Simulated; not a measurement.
# O3LaV, PBEsol: a self-consistent calculation at fixed positions

Program: an electronic-structure code (development build), plane waves with its own PAW datasets. The cell is strained, with displaced atoms. It was generated, and needn't be a real material.

## Input

Lengths are in Å, energies in eV and positions fractional. Keys for the starting density, mixing and convergence are left out.

```yaml
crystal:
  lattice:
    - [3.953018, -0.015919, 0.040448]
    - [-0.015919, 3.884968, 0.019612]
    - [0.040448, 0.019612, 4.028063]
  atoms:
    - { symbol: O, position: [0.51613, 0.496012, 0.014486] }
    - { symbol: O, position: [0.961414, 0.489422, 0.476711] }
    - { symbol: O, position: [0.492726, 0.008595, 0.488942] }
    - { symbol: La, position: [0.005907, 0.01677, 0.993275] }
    - { symbol: V, position: [0.482485, 0.444914, 0.521965] }
kpoints:
  mp_grid: { grid: [5, 5, 5], shift: [0.0, 0.0, 0.5] }
magnetization:
  spin_polarized: false
scf:
  occupations: { method: fermi_dirac }
  lower_state_search: "off"
hamiltonian:
  pseudopotentials: { kind: paw }
  xc: pbesol
basis:
  ecutwfc: 420
```

## Result

- Free energy: -10735.2345 eV per cell, -2147.0469 eV per atom (its zero depends on the PAW datasets)
- Energy extrapolated to zero smearing: -10735.1707 eV per cell
- Valence electrons: 42
- k-points at the start of the run: 63
- Spin: not polarised

Electrons near each atom are the smooth valence density's integral over a sphere (radii in Å: O 0.95, La 1.40, V 1.40). The spheres may overlap, only waves up to 11 Å⁻¹ are summed, and the values aren't ionic charges.

| Atom | Electrons |
|---|---|
| O 1 | 5.65 |
| O 2 | 5.67 |
| O 3 | 5.75 |
| La 4 | 8.13 |
| V 5 | 13.54 |

Long-wave Fourier components of the smooth valence density, as its integral over the cell times exp(-iG·r), in electrons:

| h k l | d, Å | Re | Im |
|---|---|---|---|
| 0 0 1 | 4.027 | -8.86 | 0.04 |
| 1 0 0 | 3.952 | -9.07 | 0.22 |
| 0 1 0 | 3.885 | -8.53 | -4.67 |
| 1 0 1 | 2.850 | 7.69 | -0.53 |
| 0 1 1 | 2.810 | 6.93 | 2.54 |
| 1 0 -1 | 2.793 | 6.85 | 1.18 |
| 1 -1 0 | 2.782 | 6.92 | -3.33 |
| 0 1 -1 | 2.782 | 6.17 | 2.84 |
| 1 1 0 | 2.759 | 6.33 | 1.37 |
| 1 1 1 | 2.299 | 6.29 | -1.13 |
| 1 -1 1 | 2.297 | 6.51 | 3.68 |
| 1 -1 -1 | 2.281 | 6.32 | 0.81 |
| 1 1 -1 | 2.254 | 7.20 | -3.72 |
| 0 0 2 | 2.014 | 15.8 | -0.70 |

This state isn't known to be the ground state.
